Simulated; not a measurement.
# Eu2As2Mn2F2, PBE: a self-consistent calculation at fixed positions

Program: an electronic-structure code (development build), plane waves with its own PAW datasets. The cell is strained, with displaced atoms. It was generated, and needn't be a real material.

## Input

Lengths are in Å, energies in eV and positions fractional. Keys for the starting density, mixing and convergence are left out.

```yaml
crystal:
  lattice:
    - [4.190332, 0.012972, 0.011954]
    - [0.012972, 4.186492, 0.021256]
    - [0.026342, 0.046841, 9.224701]
  atoms:
    - { symbol: Eu, position: [0.492983, 0.028634, 0.347064] }
    - { symbol: Eu, position: [0.000698, 0.564291, 0.675224] }
    - { symbol: As, position: [0.058169, 0.529752, 0.167861] }
    - { symbol: As, position: [0.543124, 0.003183, 0.803249] }
    - { symbol: Mn, position: [0.0197, 0.036753, 0.027859] }
    - { symbol: Mn, position: [0.513964, 0.524074, 0.982533] }
    - { symbol: F, position: [0.492758, 0.528191, 0.48165] }
    - { symbol: F, position: [0.005151, 0.970099, 0.485482] }
kpoints:
  mp_grid: { grid: [4, 4, 2], shift: [0.0, 0.5, 0.5] }
magnetization:
  spin_polarized: false
scf:
  occupations: { method: fermi_dirac }
  lower_state_search: "off"
hamiltonian:
  pseudopotentials: { kind: paw }
  xc: pbe
basis:
  ecutwfc: 420
```

## Result

- Free energy: -36651.9143 eV per cell, -4581.4893 eV per atom (its zero depends on the PAW datasets)
- Energy extrapolated to zero smearing: -36650.8857 eV per cell
- Valence electrons: 108
- k-points at the start of the run: 16
- Spin: not polarised

Electrons near each atom are the smooth valence density's integral over a sphere (radii in Å: Eu 1.40, As 1.40, Mn 1.40, F 0.96). The spheres may overlap, only waves up to 11 Å⁻¹ are summed, and the values aren't ionic charges.

| Atom | Electrons |
|---|---|
| Eu 1 | 14.66 |
| Eu 2 | 14.67 |
| As 3 | 14.14 |
| As 4 | 14.03 |
| Mn 5 | 14.21 |
| Mn 6 | 14.17 |
| F 7 | 6.70 |
| F 8 | 6.70 |

Long-wave Fourier components of the smooth valence density, as its integral over the cell times exp(-iG·r), in electrons:

| h k l | d, Å | Re | Im |
|---|---|---|---|
| 0 0 1 | 9.224 | 10.5 | -0.13 |
| 0 0 2 | 4.612 | 8.34 | -0.26 |
| 1 0 0 | 4.190 | -0.40 | -2.61 |
| 0 1 0 | 4.186 | 0.82 | 5.95 |
| 0 1 1 | 3.827 | -7.95 | -4.17 |
| 1 0 1 | 3.823 | -4.47 | -3.97 |
| 1 0 -1 | 3.807 | 10.2 | 2.68 |
| 0 1 -1 | 3.798 | 0.32 | -1.85 |
| 0 1 2 | 3.115 | 3.62 | 24.2 |
| 1 0 2 | 3.110 | -5.01 | -38.8 |
| 1 0 -2 | 3.093 | 5.03 | 36.9 |
| 0 1 -2 | 3.084 | -6.31 | -26.5 |
| 0 0 3 | 3.075 | 8.86 | -14.8 |
| 1 1 0 | 2.971 | -5.86 | 7.36 |

This state isn't known to be the ground state.
